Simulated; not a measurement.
# Cr2Sb2, a composed functional: a self-consistent calculation at fixed positions

Program: an electronic-structure code (development build), plane waves with its own PAW datasets. The cell is strained, with displaced atoms. It was generated, and needn't be a real material.

## Input

Lengths are in Å, energies in eV and positions fractional. Keys for the starting density, mixing and convergence are left out.

```yaml
crystal:
  lattice:
    - [1.973909, 3.472794, -0.019285]
    - [-2.018267, 3.498404, -0.005557]
    - [-0.018178, -0.018993, 5.411234]
  atoms:
    - { symbol: Cr, position: [0.960329, 0.050494, 0.986737] }
    - { symbol: Cr, position: [0.098908, 0.965467, 0.503214] }
    - { symbol: Sb, position: [0.374204, 0.375223, 0.201225] }
    - { symbol: Sb, position: [0.679279, 0.623717, 0.755225] }
kpoints:
  mp_grid: { grid: [5, 5, 4], shift: [0.0, 0.5, 0.0] }
magnetization:
  spin_polarized: false
scf:
  occupations: { method: fermi_dirac }
  lower_state_search: "off"
hamiltonian:
  pseudopotentials: { kind: paw }
  xc: { exchange: r2scan, correlation: pbesol }
basis:
  ecutwfc: 500
```

## Result

- Free energy: -19786.0259 eV per cell, -4946.5065 eV per atom (its zero depends on the PAW datasets)
- Energy extrapolated to zero smearing: -19785.9061 eV per cell
- Valence electrons: 58
- k-points at the start of the run: 51
- Spin: not polarised

Electrons near each atom are the smooth valence density's integral over a sphere (radii in Å: Cr 1.40, Sb 1.40). The spheres may overlap, only waves up to 11 Å⁻¹ are summed, and the values aren't ionic charges.

| Atom | Electrons |
|---|---|
| Cr 1 | 13.85 |
| Cr 2 | 13.41 |
| Sb 3 | 13.41 |
| Sb 4 | 13.47 |

Long-wave Fourier components of the smooth valence density, as the integral over the cell of the density times exp(-iG·r), in electrons:

| h k l | d, Å | Re | Im |
|---|---|---|---|
| 0 0 1 | 5.411 | 4.14 | 1.85 |
| 1 1 0 | 3.485 | 16.5 | -4.22 |
| 0 1 0 | 3.483 | 5.69 | -1.07 |
| 1 0 0 | 3.445 | 7.04 | -1.50 |
| 1 1 -1 | 2.940 | -16.1 | 7.28 |
| 0 1 1 | 2.932 | -14.0 | -6.02 |
| 0 1 -1 | 2.926 | 9.43 | -7.25 |
| 1 1 1 | 2.921 | 17.3 | 3.56 |
| 1 0 -1 | 2.919 | 13.3 | 3.16 |
| 1 0 1 | 2.894 | -14.1 | 9.09 |
| 0 0 2 | 2.705 | 2.42 | -3.12 |
| 1 1 -2 | 2.145 | 11.5 | -3.18 |
| 0 1 2 | 2.139 | 19.2 | 1.56 |
| 1 0 -2 | 2.138 | 22.2 | -7.76 |

This state isn't known to be the ground state. Spin polarisation was switched off, and a magnetic state may lie much lower.
